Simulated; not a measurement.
# Zn13Fe, PBE: a self-consistent calculation at fixed positions

Program: an electronic-structure code (development build), plane waves with its own PAW datasets. The cell is a slab in vacuum. It was generated, and needn't be a real material.

## Input

Lengths are in Å, energies in eV and positions fractional. Keys for the starting density, mixing and convergence are left out.

```yaml
crystal:
  lattice:
    - [5.035202, 0.0, 0.0]
    - [-1.153195, -6.408709, 0.0]
    - [0.0, 0.0, 15.787227]
  atoms:
    - { symbol: Zn, position: [0.892556, 0.239102, 0.285078] }
    - { symbol: Fe, position: [0.426326, 0.224109, 0.277165] }
    - { symbol: Zn, position: [0.875392, 0.748373, 0.127477] }
    - { symbol: Zn, position: [0.031368, 0.410112, 0.051261] }
    - { symbol: Zn, position: [0.22268, 0.525277, 0.367955] }
    - { symbol: Zn, position: [0.542532, 0.964428, 0.184621] }
    - { symbol: Zn, position: [0.318688, 0.808391, 0.02766] }
    - { symbol: Zn, position: [0.553005, 0.900197, 0.367759] }
    - { symbol: Zn, position: [0.629568, 0.30932, 0.132978] }
    - { symbol: Zn, position: [0.253592, 0.537318, 0.195531] }
    - { symbol: Zn, position: [0.809231, 0.026974, 0.019689] }
    - { symbol: Zn, position: [0.087055, 0.88828, 0.283171] }
    - { symbol: Zn, position: [0.165767, 0.179188, 0.143801] }
    - { symbol: Zn, position: [0.656899, 0.562719, 0.268869] }
kpoints:
  mp_grid: { grid: [4, 3, 1], shift: [0.5, 0.0, 0.0] }
magnetization:
  spin_polarized: false
scf:
  occupations: { method: fermi_dirac }
  lower_state_search: "off"
hamiltonian:
  pseudopotentials: { kind: paw }
  xc: pbe
basis:
  ecutwfc: 420
```

## Result

- Free energy: -47622.5101 eV per cell, -3401.6079 eV per atom (its zero depends on the PAW datasets)
- Energy extrapolated to zero smearing: -47622.3841 eV per cell
- Valence electrons: 172
- k-points at the start of the run: 6
- Spin: not polarised

Electrons near each atom are the smooth valence density's integral over a sphere (radii in Å: Zn 1.40, Fe 1.40). The spheres may overlap, only waves up to 11 Å⁻¹ are summed, and the values aren't ionic charges.

| Atom | Electrons |
|---|---|
| Zn 1 | 11.45 |
| Fe 2 | 15.92 |
| Zn 3 | 11.25 |
| Zn 4 | 11.33 |
| Zn 5 | 11.06 |
| Zn 6 | 11.44 |
| Zn 7 | 11.02 |
| Zn 8 | 11.01 |
| Zn 9 | 11.49 |
| Zn 10 | 11.43 |
| Zn 11 | 11.12 |
| Zn 12 | 11.23 |
| Zn 13 | 11.61 |
| Zn 14 | 11.51 |

Long-wave Fourier components of the smooth valence density, as its integral over the cell times exp(-iG·r), in electrons:

| h k l | d, Å | Re | Im |
|---|---|---|---|
| 0 0 1 | 15.787 | 41.6 | -123 |
| 0 0 2 | 7.894 | -37.8 | -22.6 |
| 0 1 0 | 6.409 | 5.55 | -7.80 |
| 0 1 1 | 5.938 | -4.26 | -2.70 |
| 0 1 -1 | 5.938 | 17.7 | -4.01 |
| 0 0 3 | 5.262 | 20.1 | -0.03 |
| 0 1 2 | 4.975 | -1.79 | 14.3 |
| 0 1 -2 | 4.975 | 13.9 | 13.9 |
| 1 0 0 | 4.956 | -4.67 | -6.82 |
| 1 0 1 | 4.728 | 6.93 | 14.6 |
| 1 0 -1 | 4.728 | 19.0 | -4.80 |
| 1 -1 0 | 4.307 | -12.4 | 13.9 |
| 1 0 2 | 4.197 | 21.3 | -6.22 |
| 1 0 -2 | 4.197 | 10.4 | 12.7 |

This state isn't known to be the ground state.
